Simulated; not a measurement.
# Fe2Te2Ho2, r2SCAN: a self-consistent calculation at fixed positions

Program: an electronic-structure code (development build), plane waves with its own PAW datasets. The cell is a known structure type with other elements put in, at an estimated volume. It was generated, and needn't be a real material.

## Input

Lengths are in Å, energies in eV and positions fractional. Keys for the starting density, mixing and convergence are left out.

```yaml
crystal:
  lattice:
    - [0.0, 4.0750226, 0.0]
    - [4.0750226, 0.0, 0.0]
    - [2.03751079, 2.03751079, -8.47899167]
  atoms:
    - { symbol: Fe, position: [0.5, 0.0, 0.0] }
    - { symbol: Fe, position: [0.0, 0.5, 0.0] }
    - { symbol: Te, position: [0.3122, 0.3122, 0.3756] }
    - { symbol: Te, position: [0.6878, 0.6878, 0.6244] }
    - { symbol: Ho, position: [0.1199, 0.1199, 0.7602] }
    - { symbol: Ho, position: [0.8801, 0.8801, 0.2398] }
kpoints:
  mp_grid: { grid: [5, 5, 2], shift: [0.5, 0.5, 0.5] }
magnetization:
  spin_polarized: false
scf:
  occupations: { method: fermi_dirac }
hamiltonian:
  pseudopotentials: { kind: paw }
  xc: r2scan
basis:
  ecutwfc: 500
```

## Result

- Free energy: -45615.9883 eV per cell, -7602.6647 eV per atom (its zero depends on the PAW datasets)
- Energy extrapolated to zero smearing: -45615.5372 eV per cell
- Valence electrons: 106
- k-points at the start of the run: 25 (the crystal's symmetry wasn't imposed)
- Spin: not polarised

Electrons near each atom are the smooth valence density's integral over a sphere (radii in Å: Fe 1.40, Te 1.40, Ho 1.40). The spheres may overlap, only waves up to 11 Å⁻¹ are summed, and the values aren't ionic charges.

| Atom | Electrons |
|---|---|
| Fe 1 | 15.30 |
| Fe 2 | 15.30 |
| Te 3 | 14.20 |
| Te 4 | 14.20 |
| Ho 5 | 18.95 |
| Ho 6 | 18.95 |

Long-wave Fourier components of the smooth valence density, as its integral over the cell times exp(-iG·r), in electrons:

| h k l | d, Å | Re | Im |
|---|---|---|---|
| 0 0 1 | 8.479 | 12.0 | 0.00 |
| 0 0 2 | 4.239 | -5.53 | 0.00 |
| 0 1 0 | 3.962 | 14.4 | -0.01 |
| 1 0 0 | 3.962 | 14.4 | 0.01 |
| 0 1 1 | 3.962 | 14.4 | -0.01 |
| 1 0 1 | 3.962 | 14.4 | 0.01 |
| 0 1 -1 | 3.306 | 0.58 | 0.01 |
| 1 0 -1 | 3.306 | 0.58 | -0.01 |
| 0 1 2 | 3.306 | 0.58 | 0.01 |
| 1 0 2 | 3.306 | 0.58 | -0.01 |
| 1 -1 0 | 2.881 | 22.1 | 0.02 |
| 1 1 1 | 2.881 | 22.1 | 0.00 |
| 0 0 3 | 2.826 | 29.7 | 0.00 |
| 1 1 0 | 2.728 | -32.1 | 0.00 |

This state isn't known to be the ground state.
